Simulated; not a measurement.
# Rb2O2, r2SCAN: a self-consistent calculation at fixed positions

Program: an electronic-structure code (development build), plane waves with its own PAW datasets. The cell is a known structure type with other elements put in, then strained and with its atoms displaced. It was generated, and needn't be a real material.

## Input

Lengths are in Å, energies in eV and positions fractional. Keys for the starting density, mixing and convergence are left out.

```yaml
crystal:
  lattice:
    - [-2.176106, 3.676727, 3.187189]
    - [4.235845, -0.038939, -0.032697]
    - [2.108383, 3.653927, -3.206056]
  atoms:
    - { symbol: Rb, position: [0.262124, 0.995664, 0.232012] }
    - { symbol: Rb, position: [0.756317, 0.011068, 0.742063] }
    - { symbol: O, position: [0.38223, 0.37548, 0.627566] }
    - { symbol: O, position: [0.594335, 0.612804, 0.392488] }
kpoints:
  mp_grid: { grid: [4, 5, 4], shift: [0.0, 0.0, 0.5] }
magnetization:
  spin_polarized: false
scf:
  occupations: { method: fermi_dirac }
  lower_state_search: "off"
hamiltonian:
  pseudopotentials: { kind: paw }
  xc: r2scan
basis:
  ecutwfc: 500
```

## Result

- Free energy: -7692.2106 eV per cell, -1923.0526 eV per atom (its zero depends on the PAW datasets)
- Energy extrapolated to zero smearing: -7692.2105 eV per cell
- Valence electrons: 30
- k-points at the start of the run: 40
- Spin: not polarised

Electrons near each atom are the smooth valence density's integral over a sphere (radii in Å: Rb 1.40, O 0.95). The spheres may overlap, only waves up to 11 Å⁻¹ are summed, and the values aren't ionic charges.

| Atom | Electrons |
|---|---|
| Rb 1 | 7.49 |
| Rb 2 | 7.48 |
| O 3 | 5.71 |
| O 4 | 5.72 |

Long-wave Fourier components of the smooth valence density, as the integral over the cell of the density times exp(-iG·r), in electrons:

| h k l | d, Å | Re | Im |
|---|---|---|---|
| 0 0 1 | 4.816 | -7.78 | 0.56 |
| 1 0 0 | 4.791 | -8.92 | -0.64 |
| 1 -1 0 | 3.697 | 9.38 | 0.39 |
| 1 0 1 | 3.665 | -0.47 | -0.14 |
| 0 1 1 | 3.638 | 10.9 | -0.21 |
| 1 -1 -1 | 3.550 | 2.33 | -1.94 |
| 0 1 0 | 3.500 | 2.88 | -0.46 |
| 1 0 -1 | 3.180 | 9.97 | -1.09 |
| 2 -1 0 | 2.566 | -12.9 | -0.09 |
| 1 -1 1 | 2.554 | -11.8 | -0.16 |
| 0 1 2 | 2.534 | -12.0 | -0.40 |
| 1 1 1 | 2.509 | -12.2 | -0.29 |
| 2 -1 -1 | 2.424 | 0.93 | 0.39 |
| 1 -1 -2 | 2.413 | 1.80 | 0.01 |

This state isn't known to be the ground state.
